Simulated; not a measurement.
# Au2Tl2Sb8, a composed functional: a self-consistent calculation at fixed positions

Program: an electronic-structure code (development build), plane waves with its own PAW datasets. The cell is a known structure type with other elements put in, then strained and with its atoms displaced. It was generated, and needn't be a real material.

## Input

Lengths are in Å, energies in eV and positions fractional. Keys for the starting density, mixing and convergence are left out.

```yaml
crystal:
  lattice:
    - [0.170915, 6.010677, -0.126925]
    - [6.093584, -2.824916, -0.074076]
    - [2.249314, 0.265763, -9.267638]
  atoms:
    - { symbol: Au, position: [0.983105, 0.475225, 0.506125] }
    - { symbol: Au, position: [0.535372, 0.493767, 0.969221] }
    - { symbol: Tl, position: [0.230188, 0.016556, 0.732495] }
    - { symbol: Tl, position: [0.811266, 0.006396, 0.240797] }
    - { symbol: Sb, position: [0.786442, 0.098763, 0.560843] }
    - { symbol: Sb, position: [0.69101, 0.876219, 0.929155] }
    - { symbol: Sb, position: [0.20648, 0.89905, 0.417527] }
    - { symbol: Sb, position: [0.313929, 0.103449, 0.07559] }
    - { symbol: Sb, position: [0.7179, 0.579503, 0.627838] }
    - { symbol: Sb, position: [0.180003, 0.473065, 0.872105] }
    - { symbol: Sb, position: [0.310831, 0.462622, 0.367574] }
    - { symbol: Sb, position: [0.839491, 0.579959, 0.135672] }
kpoints:
  mp_grid: { grid: [4, 3, 2], shift: [0.5, 0.0, 0.5] }
magnetization:
  spin_polarized: false
scf:
  occupations: { method: fermi_dirac }
  lower_state_search: "off"
hamiltonian:
  pseudopotentials: { kind: paw }
  xc: { exchange: { rpbe: 0.58, slater: 0.42 }, correlation: lda }
basis:
  ecutwfc: 420
```

## Result

- Free energy: -100627.4289 eV per cell, -8385.6191 eV per atom (its zero depends on the PAW datasets)
- Energy extrapolated to zero smearing: -100627.3031 eV per cell
- Valence electrons: 184
- k-points at the start of the run: 12
- Spin: not polarised

Electrons near each atom are the smooth valence density's integral over a sphere (radii in Å: Au 1.40, Tl 1.40, Sb 1.40). The spheres may overlap, only waves up to 11 Å⁻¹ are summed, and the values aren't ionic charges.

| Atom | Electrons |
|---|---|
| Au 1 | 18.68 |
| Au 2 | 18.65 |
| Tl 3 | 11.24 |
| Tl 4 | 11.29 |
| Sb 5 | 13.33 |
| Sb 6 | 13.30 |
| Sb 7 | 13.12 |
| Sb 8 | 13.20 |
| Sb 9 | 13.24 |
| Sb 10 | 13.21 |
| Sb 11 | 13.20 |
| Sb 12 | 13.14 |

Long-wave Fourier components of the smooth valence density, as its integral over the cell times exp(-iG·r), in electrons:

| h k l | d, Å | Re | Im |
|---|---|---|---|
| 0 0 1 | 9.209 | -1.23 | 1.25 |
| 0 1 0 | 5.968 | -18.9 | 3.76 |
| 0 1 1 | 5.720 | -2.09 | -1.51 |
| 1 0 0 | 5.461 | 7.14 | 4.81 |
| 1 -1 0 | 5.265 | 15.1 | -4.19 |
| 1 0 1 | 5.053 | -34.4 | -3.44 |
| 1 -1 -1 | 4.729 | 35.3 | -5.01 |
| 0 0 2 | 4.605 | 35.2 | 2.95 |
| 0 1 -1 | 4.510 | -1.15 | 8.41 |
| 1 -1 1 | 4.428 | 27.6 | -3.08 |
| 1 0 -1 | 4.407 | -27.2 | 5.69 |
| 0 1 2 | 4.202 | -28.4 | -11.8 |
| 1 0 2 | 3.824 | 31.5 | -1.31 |
| 1 -1 -2 | 3.605 | 28.6 | -2.94 |

This state isn't known to be the ground state.
